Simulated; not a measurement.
# Ba2BiDyO6, r2SCAN: a self-consistent calculation at fixed positions

Program: an electronic-structure code (development build), plane waves with its own PAW datasets. The cell is a slab in vacuum. It was generated, and needn't be a real material.

## Input

Lengths are in Å, energies in eV and positions fractional. Keys for the starting density, mixing and convergence are left out.

```yaml
crystal:
  lattice:
    - [6.148425, 0.0, 0.0]
    - [3.056124, -5.411818, 0.0]
    - [0.0, 0.0, 20.9855834]
  atoms:
    - { symbol: Ba, position: [0.516605, 0.539468, 0.59496003] }
    - { symbol: Ba, position: [0.889456, 0.872401, 0.45803142] }
    - { symbol: Bi, position: [0.193686, 0.204549, 0.53413745] }
    - { symbol: Dy, position: [0.537026, 0.548832, 0.40503997] }
    - { symbol: O, position: [0.047942, 0.517233, 0.57821989] }
    - { symbol: O, position: [0.361415, 0.360156, 0.46940384] }
    - { symbol: O, position: [0.368424, 0.875066, 0.46942857] }
    - { symbol: O, position: [0.053148, 0.018269, 0.58666988] }
    - { symbol: O, position: [0.50544, 0.063348, 0.57955896] }
    - { symbol: O, position: [0.879927, 0.354543, 0.47336615] }
kpoints:
  mp_grid: { grid: [4, 4, 1], shift: [0.5, 0.5, 0.0] }
magnetization:
  spin_polarized: false
scf:
  occupations: { method: gaussian, width: 0.1238 }
  lower_state_search: standard
hamiltonian:
  pseudopotentials: { kind: paw }
  xc: r2scan
efield:
  axis: 3
  dipole_correction: true
basis:
  ecutwfc: 500
```

## Result

- Free energy: -38365.0144 eV per cell, -3836.5014 eV per atom (its zero depends on the PAW datasets)
- Energy extrapolated to zero smearing: -38364.9210 eV per cell
- Valence electrons: 91
- k-points at the start of the run: 8
- Spin: not polarised

Electrons near each atom are the smooth valence density's integral over a sphere (radii in Å: Ba 1.40, Bi 1.40, Dy 1.40, O 0.95). The spheres may overlap, only waves up to 11 Å⁻¹ are summed, and the values aren't ionic charges.

| Atom | Electrons |
|---|---|
| Ba 1 | 7.25 |
| Ba 2 | 7.27 |
| Bi 3 | 13.41 |
| Dy 4 | 17.87 |
| O 5 | 5.65 |
| O 6 | 5.58 |
| O 7 | 5.61 |
| O 8 | 5.54 |
| O 9 | 5.63 |
| O 10 | 5.62 |

Long-wave Fourier components of the smooth valence density, as its integral over the cell times exp(-iG·r), in electrons:

| h k l | d, Å | Re | Im |
|---|---|---|---|
| 0 0 1 | 20.986 | -81.6 | 0.64 |
| 0 0 2 | 10.493 | 56.9 | -1.04 |
| 0 0 3 | 6.995 | -26.0 | 0.74 |
| 0 1 0 | 5.412 | -12.1 | -6.92 |
| 1 0 0 | 5.354 | -11.7 | -10.2 |
| 1 1 0 | 5.338 | 5.99 | -14.6 |
| 0 0 4 | 5.246 | -1.29 | 0.45 |
| 0 1 1 | 5.240 | 14.9 | 15.7 |
| 0 1 -1 | 5.240 | 3.60 | -0.60 |
| 1 0 1 | 5.188 | 14.5 | 18.6 |
| 1 0 -1 | 5.188 | 3.04 | 1.86 |
| 1 1 1 | 5.174 | -5.53 | 4.05 |
| 1 1 -1 | 5.174 | -0.88 | 21.7 |
| 0 1 2 | 4.810 | -11.9 | -22.5 |

This state isn't known to be the ground state.
